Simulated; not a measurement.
# Ga2Cs2S4Se, PBE: a self-consistent calculation at fixed positions

Program: an electronic-structure code (development build), plane waves with its own PAW datasets. The cell is a crystal's, with a point defect. It was generated, and needn't be a real material.

## Input

Lengths are in Å, energies in eV and positions fractional. Keys for the starting density, mixing and convergence are left out.

```yaml
crystal:
  lattice:
    - [3.795425, 6.379901, -0.080841]
    - [3.792676, -6.37823, 0.023561]
    - [2.398916, 0.04697, -5.473441]
  atoms:
    - { symbol: Ga, position: [0.986253, 0.998257, 0.736395] }
    - { symbol: Ga, position: [0.024319, 0.991791, 0.249342] }
    - { symbol: Cs, position: [0.34882, 0.629936, 0.744555] }
    - { symbol: Cs, position: [0.652731, 0.350991, 0.256527] }
    - { symbol: S, position: [0.291871, 0.075741, 0.91302] }
    - { symbol: S, position: [0.944831, 0.732569, 0.601067] }
    - { symbol: S, position: [0.710759, 0.944269, 0.098232] }
    - { symbol: S, position: [0.062681, 0.265115, 0.42128] }
    - { symbol: Se, position: [0.15302, 0.819778, 0.209443] }
kpoints:
  mp_grid: { grid: [3, 3, 4], shift: [0.0, 0.0, 0.5] }
magnetization:
  spin_polarized: false
scf:
  occupations: { method: fermi_dirac }
  lower_state_search: "off"
hamiltonian:
  pseudopotentials: { kind: paw }
  xc: pbe
basis:
  ecutwfc: 420
```

## Result

- Free energy: -27985.9025 eV per cell, -3109.5447 eV per atom (its zero depends on the PAW datasets)
- Energy extrapolated to zero smearing: -27985.8990 eV per cell
- Valence electrons: 84
- k-points at the start of the run: 18
- Spin: not polarised

Electrons near each atom are the smooth valence density's integral over a sphere (radii in Å: Ga 1.40, Cs 1.40, S 1.32, Se 1.40). The spheres may overlap, only waves up to 11 Å⁻¹ are summed, and the values aren't ionic charges.

| Atom | Electrons |
|---|---|
| Ga 1 | 12.32 |
| Ga 2 | 13.02 |
| Cs 3 | 6.69 |
| Cs 4 | 6.70 |
| S 5 | 5.84 |
| S 6 | 5.62 |
| S 7 | 5.22 |
| S 8 | 5.37 |
| Se 9 | 16.13 |

Long-wave Fourier components of the smooth valence density, as its integral over the cell times exp(-iG·r), in electrons:

| h k l | d, Å | Re | Im |
|---|---|---|---|
| 1 -1 0 | 6.378 | 16.7 | -13.8 |
| 0 1 0 | 6.104 | 28.9 | 12.7 |
| 1 0 0 | 6.071 | 30.4 | -12.5 |
| 0 0 1 | 5.455 | 2.10 | -13.4 |
| 1 0 1 | 5.087 | -8.75 | -9.71 |
| 0 1 1 | 5.043 | 9.29 | -3.63 |
| 1 -1 1 | 4.180 | -17.7 | 4.02 |
| 1 -1 -1 | 4.112 | 11.3 | -10.3 |
| 1 1 1 | 3.682 | 0.02 | -11.1 |
| 1 -2 0 | 3.634 | 11.6 | -1.16 |
| 2 -1 0 | 3.614 | 11.8 | -4.06 |
| 0 1 -1 | 3.501 | 3.40 | 8.29 |
| 1 0 -1 | 3.474 | -2.18 | 3.78 |
| 1 1 0 | 3.463 | 31.7 | 2.76 |

This state isn't known to be the ground state.
